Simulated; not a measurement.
# O8Lu2V2, r2SCAN: a self-consistent calculation at fixed positions

Program: an electronic-structure code (development build), plane waves with its own PAW datasets. The cell is strained, with displaced atoms. It was generated, and needn't be a real material.

## Input

Lengths are in Å, energies in eV and positions fractional. Keys for the starting density, mixing and convergence are left out.

```yaml
crystal:
  lattice:
    - [-3.5659596, 3.59019628, 3.17604367]
    - [3.51580763, -3.63481727, 3.16977999]
    - [3.6354749, 3.70433257, -3.22657568]
  atoms:
    - { symbol: O, position: [0.53089234, 0.3355915, 0.18275342] }
    - { symbol: O, position: [0.10274097, 0.41867672, 0.32092287] }
    - { symbol: O, position: [0.15484764, 0.35318103, 0.81068338] }
    - { symbol: O, position: [0.07977297, 0.79514526, 0.68800234] }
    - { symbol: O, position: [0.20065258, 0.91951233, 0.30485989] }
    - { symbol: O, position: [0.64671004, 0.46006959, 0.81028577] }
    - { symbol: O, position: [0.565731, 0.88719797, 0.67952489] }
    - { symbol: O, position: [0.64665737, 0.83119331, 0.20405295] }
    - { symbol: Lu, position: [0.97409314, 0.99579097, 0.98787191] }
    - { symbol: Lu, position: [0.74376241, 0.22441862, 0.46433062] }
    - { symbol: V, position: [0.50619228, 0.50894184, 0.99730297] }
    - { symbol: V, position: [0.25215045, 0.76866334, 0.50178424] }
kpoints:
  mp_grid: { grid: [4, 4, 4], shift: [0.0, 0.5, 0.5] }
magnetization:
  spin_polarized: false
scf:
  occupations: { method: fermi_dirac }
  lower_state_search: "off"
hamiltonian:
  pseudopotentials: { kind: paw }
  xc: r2scan
basis:
  ecutwfc: 500
```

## Result

- Free energy: -39885.7878 eV per cell, -3323.8157 eV per atom (its zero depends on the PAW datasets)
- Energy extrapolated to zero smearing: -39885.7878 eV per cell
- Valence electrons: 124
- k-points at the start of the run: 32
- Spin: not polarised

Electrons near each atom are the smooth valence density's integral over a sphere (radii in Å: O 0.95, Lu 1.40, V 1.40). The spheres may overlap, only waves up to 11 Å⁻¹ are summed, and the values aren't ionic charges.

| Atom | Electrons |
|---|---|
| O 1 | 5.71 |
| O 2 | 5.78 |
| O 3 | 5.74 |
| O 4 | 5.73 |
| O 5 | 5.72 |
| O 6 | 5.80 |
| O 7 | 5.89 |
| O 8 | 5.91 |
| Lu 9 | 22.69 |
| Lu 10 | 22.75 |
| V 11 | 15.44 |
| V 12 | 15.26 |

Long-wave Fourier components of the smooth valence density, as its integral over the cell times exp(-iG·r), in electrons:

| h k l | d, Å | Re | Im |
|---|---|---|---|
| 0 0 1 | 5.155 | -0.32 | -3.01 |
| 1 -1 0 | 5.058 | 1.12 | 3.63 |
| 0 1 -1 | 4.820 | 7.58 | 7.25 |
| 1 0 -1 | 4.783 | 3.31 | -5.19 |
| 1 0 0 | 4.755 | 6.19 | 10.4 |
| 0 1 0 | 4.709 | 11.8 | -5.98 |
| 1 -1 1 | 3.647 | 60.3 | 5.71 |
| 1 -1 -1 | 3.575 | 59.3 | -4.76 |
| 1 1 -1 | 3.172 | 0.23 | 2.24 |
| 0 1 -2 | 2.933 | -2.14 | -3.86 |
| 1 0 -2 | 2.905 | 10.2 | 1.54 |
| 1 0 1 | 2.886 | 6.97 | 1.61 |
| 1 -2 1 | 2.880 | 4.26 | 4.06 |
| 2 -1 0 | 2.868 | 1.41 | 0.68 |

This state isn't known to be the ground state.
